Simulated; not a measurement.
# HoOCl, r2SCAN: a self-consistent calculation at fixed positions

Program: an electronic-structure code (development build), plane waves with its own PAW datasets. The system is an isolated atom, molecule or cluster in a periodic box.

## Input

Lengths are in Å, energies in eV and positions fractional. Keys for the starting density, mixing and convergence are left out.

```yaml
crystal:
  lattice:
    - [11.972005, 0.0, 0.0]
    - [0.0, 13.642852, 0.0]
    - [0.0, 0.0, 15.611727]
  atoms:
    - { symbol: Ho, position: [0.478998113, 0.420334976, 0.50158173], spin: 4 }
    - { symbol: O, position: [0.521001887, 0.480601035, 0.632675617] }
    - { symbol: Cl, position: [0.501203704, 0.579665024, 0.367324383] }
kpoints:
  mp_grid: { grid: [1, 1, 1], shift: [0.0, 0.0, 0.0] }
magnetization:
  spin_polarized: true
scf:
  occupations: { method: fermi_dirac }
hamiltonian:
  pseudopotentials: { kind: paw }
  xc: r2scan
basis:
  ecutwfc: 500
```

## Result

- Free energy: -12982.8407 eV per cell, -4327.6136 eV per atom (its zero depends on the PAW datasets)
- Energy extrapolated to zero smearing: -12982.8222 eV per cell
- Valence electrons: 34
- k-points at the start of the run: 1
- Spin: collinear
- Total spin moment of the cell: about 4.0 μB

Electrons near each atom are the smooth valence density's integral over a sphere (radii in Å: Ho 1.40, O 0.95, Cl 1.28). The spheres may overlap, only waves up to 11 Å⁻¹ are summed, and the values aren't ionic charges. The spin moments are the program's own, from other spheres that don't overlap.

| Atom | Electrons | Spin moment, μB |
|---|---|---|
| Ho 1 | 18.78 | 3.31 |
| O 2 | 5.38 | 0.58 |
| Cl 3 | 6.13 | -0.01 |

Long-wave Fourier components of the smooth valence density, as its integral over the cell times exp(-iG·r), in electrons:

| h k l | d, Å | Re | Im |
|---|---|---|---|
| 0 0 1 | 15.612 | -28.8 | -0.41 |
| 0 1 0 | 13.643 | -29.9 | -6.52 |
| 1 0 0 | 11.972 | -32.7 | -1.61 |
| 0 1 1 | 10.273 | 28.4 | 7.04 |
| 0 1 -1 | 10.273 | 22.1 | 7.56 |
| 1 0 1 | 9.500 | 27.2 | 2.19 |
| 1 0 -1 | 9.500 | 28.3 | 1.55 |
| 1 1 0 | 8.999 | 27.7 | 7.68 |
| 1 -1 0 | 8.999 | 29.9 | -5.09 |
| 0 0 2 | 7.806 | 17.2 | 0.14 |
| 1 1 1 | 7.796 | -25.6 | -8.26 |
| 1 1 -1 | 7.796 | -20.8 | -9.07 |
| 1 -1 1 | 7.796 | -21.8 | 5.79 |
| 1 -1 -1 | 7.796 | -29.0 | 5.34 |

This state isn't known to be the ground state.
